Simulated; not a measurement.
# IrLa2In8, a composed functional: a self-consistent calculation at fixed positions

Program: an electronic-structure code (development build), plane waves with its own PAW datasets. The cell is a slab in vacuum. It was generated, and needn't be a real material.

## Input

Lengths are in Å, energies in eV and positions fractional. Keys for the starting density, mixing and convergence are left out.

```yaml
crystal:
  lattice:
    - [4.736635, 0.0, 0.0]
    - [-0.132674, 4.652388, 0.0]
    - [0.0, 0.0, 27.15643799]
  atoms:
    - { symbol: Ir, position: [0.078922, 0.019928, 0.44991962] }
    - { symbol: La, position: [0.011628, 0.91941, 0.59584306] }
    - { symbol: La, position: [0.943552, 0.974524, 0.31300129] }
    - { symbol: In, position: [0.445916, 0.991886, 0.68699872] }
    - { symbol: In, position: [0.058236, 0.452434, 0.68456634] }
    - { symbol: In, position: [0.901026, 0.432557, 0.50623234] }
    - { symbol: In, position: [0.454347, 0.026312, 0.50282988] }
    - { symbol: In, position: [0.978091, 0.413283, 0.40498952] }
    - { symbol: In, position: [0.491822, 0.956885, 0.40656376] }
    - { symbol: In, position: [0.397072, 0.417873, 0.59917489] }
    - { symbol: In, position: [0.488962, 0.458899, 0.32099647] }
kpoints:
  mp_grid: { grid: [4, 4, 1], shift: [0.5, 0.5, 0.0] }
magnetization:
  spin_polarized: true
scf:
  occupations: { method: fermi_dirac }
hamiltonian:
  pseudopotentials: { kind: paw }
  xc: { exchange: r2scan, correlation: pbesol }
efield:
  axis: 3
  dipole_correction: true
basis:
  ecutwfc: 500
```

## Result

- Free energy: -69475.8963 eV per cell, -6315.9906 eV per atom (its zero depends on the PAW datasets)
- Energy extrapolated to zero smearing: -69475.8226 eV per cell
- Valence electrons: 143
- k-points at the start of the run: 8
- Spin: collinear, with every site's spin moment under 0.01 μB

Electrons near each atom are the smooth valence density's integral over a sphere (radii in Å: Ir 1.40, La 1.40, In 1.40). The spheres may overlap, only waves up to 11 Å⁻¹ are summed, and the values aren't ionic charges.

| Atom | Electrons |
|---|---|
| Ir 1 | 16.64 |
| La 2 | 8.29 |
| La 3 | 8.18 |
| In 4 | 11.38 |
| In 5 | 11.43 |
| In 6 | 11.56 |
| In 7 | 11.84 |
| In 8 | 11.82 |
| In 9 | 11.80 |
| In 10 | 11.57 |
| In 11 | 11.49 |

Long-wave Fourier components of the smooth valence density, as its integral over the cell times exp(-iG·r), in electrons:

| h k l | d, Å | Re | Im |
|---|---|---|---|
| 0 0 1 | 27.156 | -102 | -3.13 |
| 0 0 2 | 13.578 | 23.2 | 9.07 |
| 0 0 3 | 9.052 | 20.7 | -15.8 |
| 0 0 4 | 6.789 | -8.25 | 18.0 |
| 0 0 5 | 5.431 | -16.6 | -13.3 |
| 1 0 0 | 4.735 | 5.37 | -14.7 |
| 1 0 1 | 4.664 | 2.97 | 8.85 |
| 1 0 -1 | 4.664 | -17.3 | 11.1 |
| 0 1 0 | 4.652 | 9.76 | -15.7 |
| 0 1 1 | 4.586 | -10.6 | 9.08 |
| 0 1 -1 | 4.586 | -10.8 | 15.7 |
| 0 0 6 | 4.526 | 11.8 | 6.04 |
| 1 0 2 | 4.471 | 1.17 | 4.03 |
| 1 0 -2 | 4.471 | 18.9 | -5.01 |

This state isn't known to be the ground state.
